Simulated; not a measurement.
# PbTiO3TaIr3, PBE: a self-consistent calculation at fixed positions

Program: an electronic-structure code (development build), plane waves with its own PAW datasets. The cell is a stack of two films. It was generated, and needn't be a real material.

## Input

Lengths are in Å, energies in eV and positions fractional. Keys for the starting density, mixing and convergence are left out.

```yaml
crystal:
  lattice:
    - [3.89099, -0.044757, 0.011354]
    - [0.044757, -3.968366, 0.055031]
    - [0.024269, -0.117633, 8.838143]
  atoms:
    - { symbol: Pb, position: [0.789172, 0.276477, 0.123667] }
    - { symbol: Ti, position: [0.288906, 0.784547, 0.365698], spin: 1.0 }
    - { symbol: O, position: [0.30981, 0.77479, 0.118435] }
    - { symbol: O, position: [0.291902, 0.260544, 0.361591] }
    - { symbol: O, position: [0.77682, 0.784661, 0.359334] }
    - { symbol: Ta, position: [0.705012, 0.59029, 0.869563] }
    - { symbol: Ir, position: [0.209803, 0.591234, 0.650813], spin: 1.0 }
    - { symbol: Ir, position: [0.723417, 0.073262, 0.641928], spin: 1.0 }
    - { symbol: Ir, position: [0.210906, 0.075365, 0.87245], spin: 1.0 }
kpoints:
  mp_grid: { grid: [5, 5, 2], shift: [0.5, 0.5, 0.5] }
magnetization:
  spin_polarized: true
scf:
  occupations: { method: gaussian, width: 0.0461 }
hamiltonian:
  pseudopotentials: { kind: paw }
  xc: pbe
basis:
  ecutwfc: 420
```

## Result

- Free energy: -61845.2569 eV per cell, -6871.6952 eV per atom (its zero depends on the PAW datasets)
- Energy extrapolated to zero smearing: -61845.2549 eV per cell
- Valence electrons: 108
- k-points at the start of the run: 25
- Spin: collinear, with every site's spin moment under 0.01 μB

Electrons near each atom are the smooth valence density's integral over a sphere (radii in Å: Pb 1.40, Ti 1.40, O 0.95, Ta 1.40, Ir 1.40). The spheres may overlap, only waves up to 11 Å⁻¹ are summed, and the values aren't ionic charges.

| Atom | Electrons |
|---|---|
| Pb 1 | 11.99 |
| Ti 2 | 11.63 |
| O 3 | 5.49 |
| O 4 | 5.62 |
| O 5 | 5.65 |
| Ta 6 | 11.27 |
| Ir 7 | 15.99 |
| Ir 8 | 15.81 |
| Ir 9 | 16.02 |

Long-wave Fourier components of the smooth valence density, as its integral over the cell times exp(-iG·r), in electrons:

| h k l | d, Å | Re | Im |
|---|---|---|---|
| 0 0 1 | 8.836 | -1.59 | 15.2 |
| 0 0 2 | 4.418 | -10.5 | 1.28 |
| 0 1 0 | 3.966 | 6.29 | 4.16 |
| 1 0 0 | 3.890 | -0.47 | -7.46 |
| 0 1 1 | 3.656 | 2.39 | -7.87 |
| 0 1 -1 | 3.583 | -2.99 | -10.5 |
| 1 0 1 | 3.567 | 1.64 | 7.42 |
| 1 0 -1 | 3.554 | 1.98 | 1.78 |
| 0 1 2 | 2.992 | -7.29 | 3.66 |
| 0 0 3 | 2.945 | 11.7 | 0.45 |
| 1 0 2 | 2.927 | 13.3 | -1.16 |
| 0 1 -2 | 2.913 | 8.03 | -6.87 |
| 1 0 -2 | 2.912 | -13.5 | 3.51 |
| 1 1 0 | 2.809 | 9.93 | -2.12 |

This state isn't known to be the ground state.
